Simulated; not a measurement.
# W2Se4, r2SCAN: a self-consistent calculation at fixed positions

Program: an electronic-structure code (development build), plane waves with its own PAW datasets. The cell is strained, with displaced atoms. It was generated, and needn't be a real material.

## Input

Lengths are in Å, energies in eV and positions fractional. Keys for the starting density, mixing and convergence are left out.

```yaml
crystal:
  lattice:
    - [3.34113, -0.013751, -0.019076]
    - [-1.682474, 2.930848, 0.005255]
    - [-0.075326, -0.019527, 13.117824]
  atoms:
    - { symbol: W, position: [0.365572, 0.709369, 0.243867] }
    - { symbol: W, position: [0.625691, 0.336069, 0.743904] }
    - { symbol: Se, position: [0.314602, 0.653006, 0.625514] }
    - { symbol: Se, position: [0.608498, 0.297469, 0.127188] }
    - { symbol: Se, position: [0.339916, 0.681538, 0.884769] }
    - { symbol: Se, position: [0.681308, 0.335331, 0.382578] }
kpoints:
  mp_grid: { grid: [6, 6, 2], shift: [0.0, 0.5, 0.0] }
magnetization:
  spin_polarized: false
scf:
  occupations: { method: gaussian, width: 0.0859 }
  lower_state_search: "off"
hamiltonian:
  pseudopotentials: { kind: paw }
  xc: r2scan
basis:
  ecutwfc: 500
```

## Result

- Free energy: -42709.5416 eV per cell, -7118.2569 eV per atom (its zero depends on the PAW datasets)
- Energy extrapolated to zero smearing: -42709.5416 eV per cell
- Valence electrons: 92
- k-points at the start of the run: 36
- Spin: not polarised

Electrons near each atom are the smooth valence density's integral over a sphere (radii in Å: W 1.40, Se 1.40). The spheres may overlap, only waves up to 11 Å⁻¹ are summed, and the values aren't ionic charges.

| Atom | Electrons |
|---|---|
| W 1 | 12.51 |
| W 2 | 12.44 |
| Se 3 | 15.35 |
| Se 4 | 15.41 |
| Se 5 | 15.04 |
| Se 6 | 15.06 |

Long-wave Fourier components of the smooth valence density, as its integral over the cell times exp(-iG·r), in electrons:

| h k l | d, Å | Re | Im |
|---|---|---|---|
| 0 0 1 | 13.117 | 0.03 | -0.27 |
| 0 0 2 | 6.559 | -21.2 | -1.99 |
| 0 0 3 | 4.372 | 0.15 | 0.62 |
| 0 0 4 | 3.279 | -29.5 | 8.18 |
| 0 1 0 | 2.924 | -24.7 | -0.15 |
| 1 -1 0 | 2.911 | -27.2 | -1.64 |
| 1 0 0 | 2.891 | -32.2 | -2.66 |
| 0 1 -1 | 2.856 | 16.1 | 4.39 |
| 0 1 1 | 2.852 | -10.4 | -1.95 |
| 1 -1 -1 | 2.847 | 13.8 | -0.89 |
| 1 -1 1 | 2.837 | -11.4 | 1.61 |
| 1 0 -1 | 2.830 | -17.6 | -4.50 |
| 1 0 1 | 2.816 | 10.2 | -0.75 |
| 0 1 -2 | 2.674 | 5.64 | -0.05 |

This state isn't known to be the ground state.
